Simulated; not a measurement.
# AsS4Na3, PBE: a self-consistent calculation at fixed positions

Program: an electronic-structure code (development build), plane waves with its own PAW datasets. The cell is a known structure type with other elements put in, at an estimated volume. It was generated, and needn't be a real material.

## Input

Lengths are in Å, energies in eV and positions fractional. Keys for the starting density, mixing and convergence are left out.

```yaml
crystal:
  lattice:
    - [-3.628778, 3.628778, 3.628778]
    - [3.628778, -3.628778, 3.628778]
    - [3.628778, 3.628778, -3.628778]
  atoms:
    - { symbol: As, position: [0.0, 0.0, 0.0] }
    - { symbol: S, position: [0.3804, 0.3804, 0.3804] }
    - { symbol: S, position: [0.6196, 0.0, 0.0] }
    - { symbol: S, position: [0.0, 0.0, 0.6196] }
    - { symbol: S, position: [0.0, 0.6196, 0.0] }
    - { symbol: Na, position: [0.0, 0.5, 0.5] }
    - { symbol: Na, position: [0.5, 0.0, 0.5] }
    - { symbol: Na, position: [0.5, 0.5, 0.0] }
kpoints:
  mp_grid: { grid: [4, 4, 4], shift: [0.5, 0.5, 0.5] }
magnetization:
  spin_polarized: false
scf:
  occupations: { method: fermi_dirac, width: 0.0985 }
  lower_state_search: "off"
hamiltonian:
  pseudopotentials: { kind: paw }
  xc: pbe
basis:
  ecutwfc: 420
```

## Result

- Free energy: -12928.9719 eV per cell, -1616.1215 eV per atom (its zero depends on the PAW datasets)
- Energy extrapolated to zero smearing: -12928.9679 eV per cell
- Valence electrons: 66
- k-points at the start of the run: 6
- Spin: not polarised

Electrons near each atom are the smooth valence density's integral over a sphere (radii in Å: As 1.40, S 1.32, Na 1.40). The spheres may overlap, only waves up to 11 Å⁻¹ are summed, and the values aren't ionic charges.

| Atom | Electrons |
|---|---|
| As 1 | 13.92 |
| S 2 | 5.18 |
| S 3 | 5.18 |
| S 4 | 5.18 |
| S 5 | 5.18 |
| Na 6 | 8.19 |
| Na 7 | 8.19 |
| Na 8 | 8.19 |

Long-wave Fourier components of the smooth valence density, as the integral over the cell of the density times exp(-iG·r), in electrons:

| h k l | d, Å | Re | Im |
|---|---|---|---|
| 1 0 0 | 5.132 | 7.26 | 0.00 |
| 0 0 1 | 5.132 | 7.26 | 0.00 |
| 0 1 0 | 5.132 | 7.26 | 0.00 |
| 0 1 -1 | 5.132 | 7.26 | 0.00 |
| 1 0 -1 | 5.132 | 7.26 | 0.00 |
| 1 -1 0 | 5.132 | 7.26 | 0.00 |
| 1 1 -1 | 3.629 | 22.3 | 0.00 |
| 1 -1 1 | 3.629 | 22.3 | 0.00 |
| 1 -1 -1 | 3.629 | 22.3 | 0.00 |
| 1 1 0 | 2.963 | 2.15 | 6.22 |
| 0 1 1 | 2.963 | 2.15 | 6.22 |
| 0 1 -2 | 2.963 | 2.15 | 6.22 |
| 0 2 -1 | 2.963 | 2.15 | -6.22 |
| 1 0 1 | 2.963 | 2.15 | 6.22 |

This state isn't known to be the ground state.
